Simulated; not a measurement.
# VO3La, r2SCAN +U: a self-consistent calculation at fixed positions

Program: an electronic-structure code (development build), plane waves with its own PAW datasets. The cell is a known structure type with other elements put in, at an estimated volume. It was generated, and needn't be a real material.

## Input

Lengths are in Å, energies in eV and positions fractional. Keys for the starting density, mixing and convergence are left out.

```yaml
crystal:
  lattice:
    - [3.98226425, 0.0, 0.0]
    - [0.0, 3.98226425, 0.0]
    - [0.0, 0.0, 3.98226425]
  atoms:
    - { symbol: V, position: [0.0, 0.0, 0.0], spin: 2.0 }
    - { symbol: O, position: [0.5, 0.0, 0.0] }
    - { symbol: O, position: [0.0, 0.5, 0.0] }
    - { symbol: O, position: [0.0, 0.0, 0.5] }
    - { symbol: La, position: [0.5, 0.5, 0.5] }
kpoints:
  mp_grid: { grid: [5, 5, 5], shift: [0.0, 0.0, 0.0] }
magnetization:
  spin_polarized: true
scf:
  occupations: { method: gaussian, width: 0.0169 }
hamiltonian:
  pseudopotentials: { kind: paw }
  xc: r2scan
  hubbard:
    projectors: all-electron-ortho-atomic
    sites: [{ species: V, l: d, u_eff: 5.09 }]
basis:
  ecutwfc: 500
```

## Result

- Free energy: -10892.7903 eV per cell, -2178.5581 eV per atom (its zero depends on the PAW datasets)
- Energy extrapolated to zero smearing: -10892.7903 eV per cell
- Valence electrons: 42
- k-points at the start of the run: 63 (the crystal's symmetry wasn't imposed)
- Spin: collinear
- Total spin moment of the cell: about 2.0 μB

Electrons near each atom are the smooth valence density's integral over a sphere (radii in Å: V 1.40, O 0.95, La 1.40). The spheres may overlap, only waves up to 11 Å⁻¹ are summed, and the values aren't ionic charges. The spin moments are the program's own, from other spheres that don't overlap.

| Atom | Electrons | Spin moment, μB |
|---|---|---|
| V 1 | 12.90 | 1.55 |
| O 2 | 5.77 | 0.01 |
| O 3 | 5.77 | 0.01 |
| O 4 | 5.77 | 0.01 |
| La 5 | 8.01 | 0.01 |

Eigenvalues of the Hubbard occupation matrices (spin up; spin down):

- V 1 3d: 0.11 0.22 0.22 0.99 0.99; 0.07 0.07 0.08 0.20 0.20

Long-wave Fourier components of the smooth valence density, as the integral over the cell of the density times exp(-iG·r), in electrons:

| h k l | d, Å | Re | Im |
|---|---|---|---|
| 0 0 1 | 3.982 | 9.10 | 0.00 |
| 0 1 0 | 3.982 | 9.10 | 0.00 |
| 1 0 0 | 3.982 | 9.10 | 0.00 |
| 0 1 1 | 2.816 | 7.06 | 0.00 |
| 0 1 -1 | 2.816 | 6.96 | 0.00 |
| 1 0 1 | 2.816 | 7.06 | 0.00 |
| 1 0 -1 | 2.816 | 6.96 | 0.00 |
| 1 1 0 | 2.816 | 7.06 | 0.00 |
| 1 -1 0 | 2.816 | 6.96 | 0.00 |
| 1 1 1 | 2.299 | -6.50 | 0.00 |
| 1 1 -1 | 2.299 | -6.58 | 0.00 |
| 1 -1 1 | 2.299 | -6.58 | 0.00 |
| 1 -1 -1 | 2.299 | -6.58 | 0.00 |
| 0 0 2 | 1.991 | 16.1 | 0.00 |

This state isn't known to be the ground state.
